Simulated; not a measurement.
# LaGe3Fe, LDA +U with spin-orbit coupling: a self-consistent calculation at fixed positions

Program: an electronic-structure code (development build), plane waves with its own PAW datasets. The cell is a crystal's, with a point defect. It was generated, and needn't be a real material.

## Input

Lengths are in Å, energies in eV and positions fractional. Keys for the starting density, mixing and convergence are left out.

```yaml
crystal:
  lattice:
    - [-0.003797, 4.344733, 0.006398]
    - [4.398819, -0.003797, -0.007456]
    - [2.206026, 2.163161, -5.009935]
  atoms:
    - { symbol: La, position: [0.955752, 0.039365, 0.009379] }
    - { symbol: Ge, position: [0.672647, 0.656086, 0.669172] }
    - { symbol: Fe, position: [0.446388, 0.414973, 0.121434], spin: 4, spin_axis: [0.37479, 0.36751, -0.85116] }
    - { symbol: Ge, position: [0.73347, 0.225397, 0.471992] }
    - { symbol: Ge, position: [0.272817, 0.710365, 0.513837] }
kpoints:
  mp_grid: { grid: [5, 5, 4], shift: [0.5, 0.0, 0.5] }
magnetization:
  noncollinear: true
  spin_orbit: true
scf:
  occupations: { method: fermi_dirac }
hamiltonian:
  pseudopotentials: { kind: paw_fr }
  xc: lda
  hubbard:
    projectors: all-electron-ortho-atomic
    sites: [{ species: Fe, l: d, u_eff: 2.07 }]
basis:
  ecutwfc: 420
```

## Result

- Free energy: -23146.8081 eV per cell, -4629.3616 eV per atom (its zero depends on the PAW datasets)
- Energy extrapolated to zero smearing: -23146.7642 eV per cell
- Valence electrons: 69
- k-points at the start of the run: 100
- Spin: spinor wavefunctions
- Total spin moment of the cell: about (-1.5, 1.9, -0.3) μB

Electrons near each atom are the smooth valence density's integral over a sphere (radii in Å: La 1.40, Ge 1.40, Fe 1.40). The spheres may overlap, only waves up to 11 Å⁻¹ are summed, and the values aren't ionic charges. The spin moments are the program's own, under a smooth weight round each atom that overlaps its neighbours', so an atom can show some of a neighbour's spin and they needn't add up to the total.

| Atom | Electrons | Spin moment (x, y, z), μB |
|---|---|---|
| La 1 | 8.29 | 0.03, -0.04, 0.01 |
| Ge 2 | 13.66 | -0.01, 0.01, 0.00 |
| Fe 3 | 15.57 | -1.48, 1.84, -0.28 |
| Ge 4 | 13.14 | 0.00, 0.00, 0.00 |
| Ge 5 | 13.22 | 0.00, 0.01, 0.00 |

Eigenvalues of the Hubbard occupation matrices (spin and orbital together):

- Fe 3 3d: 0.14 0.19 0.22 0.72 0.83 0.91 0.94 0.94 0.95 0.96

Long-wave Fourier components of the smooth valence density, as its integral over the cell times exp(-iG·r), in electrons:

| h k l | d, Å | Re | Im |
|---|---|---|---|
| 0 0 1 | 5.009 | -12.1 | -0.73 |
| 0 1 1 | 4.033 | -14.0 | -9.32 |
| 0 1 0 | 4.023 | -12.7 | 0.85 |
| 1 0 0 | 3.990 | -14.6 | 7.27 |
| 1 0 1 | 3.982 | -6.57 | -2.47 |
| 1 -1 0 | 3.094 | 5.84 | 3.08 |
| 1 1 1 | 3.088 | 6.79 | -3.10 |
| 0 1 2 | 2.664 | 9.81 | 9.14 |
| 0 1 -1 | 2.655 | 12.3 | -9.55 |
| 1 0 -1 | 2.651 | 6.96 | -8.52 |
| 1 0 2 | 2.644 | 1.39 | 9.21 |
| 1 -1 -1 | 2.638 | 23.6 | -4.78 |
| 1 1 2 | 2.629 | 23.2 | 5.62 |
| 1 1 0 | 2.629 | 23.2 | 3.47 |

This state isn't known to be the ground state.
